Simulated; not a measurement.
# LaAl, PBE: a self-consistent calculation at fixed positions

Program: an electronic-structure code (development build), plane waves with its own PAW datasets. The system is an isolated atom, molecule or cluster in a periodic box.

## Input

Lengths are in Å, energies in eV and positions fractional. Keys for the starting density, mixing and convergence are left out.

```yaml
crystal:
  lattice:
    - [11.297706, 0.0, 0.0]
    - [0.0, 11.297706, 0.0]
    - [0.0, 0.0, 11.297706]
  atoms:
    - { symbol: La, position: [0.5, 0.5, 0.380569376], spin: -0.95 }
    - { symbol: Al, position: [0.5, 0.5, 0.619430624], spin: -0.32 }
kpoints:
  mp_grid: { grid: [1, 1, 1], shift: [0.0, 0.0, 0.0] }
magnetization:
  spin_polarized: true
scf:
  occupations: { method: methfessel_paxton, width: 0.0137 }
hamiltonian:
  pseudopotentials: { kind: paw }
  xc: pbe
basis:
  ecutwfc: 420
```

## Result

- Free energy: -6781.9043 eV per cell, -3390.9522 eV per atom (its zero depends on the PAW datasets)
- Valence electrons: 14
- Spin: collinear
- Total spin moment of the cell: about -4.0 μB

Electrons near each atom are the smooth valence density's integral over a sphere (radii in Å: La 1.40, Al 1.40). The spheres may overlap, only waves up to 11 Å⁻¹ are summed, and the values aren't ionic charges. The spin moments are the program's own, from other spheres that don't overlap.

| Atom | Electrons | Spin moment, μB |
|---|---|---|
| La 1 | 8.26 | -0.62 |
| Al 2 | 1.81 | -0.43 |

Long-wave Fourier components of the smooth valence density, as its integral over the cell times exp(-iG·r), in electrons:

| h k l | d, Å | Re | Im |
|---|---|---|---|
| 0 0 1 | 11.298 | -9.37 | -4.71 |
| 0 1 0 | 11.298 | -12.7 | 0.00 |
| 1 0 0 | 11.298 | -12.7 | 0.00 |
| 0 1 1 | 7.989 | 8.54 | 4.43 |
| 0 1 -1 | 7.989 | 8.54 | -4.43 |
| 1 0 1 | 7.989 | 8.54 | 4.43 |
| 1 0 -1 | 7.989 | 8.54 | -4.43 |
| 1 1 0 | 7.989 | 11.6 | 0.00 |
| 1 -1 0 | 7.989 | 11.6 | 0.00 |
| 1 1 1 | 6.523 | -7.82 | -4.19 |
| 1 1 -1 | 6.523 | -7.82 | 4.19 |
| 1 -1 1 | 6.523 | -7.82 | -4.19 |
| 1 -1 -1 | 6.523 | -7.82 | 4.19 |
| 0 0 2 | 5.649 | 0.98 | 5.72 |

This state isn't known to be the ground state.
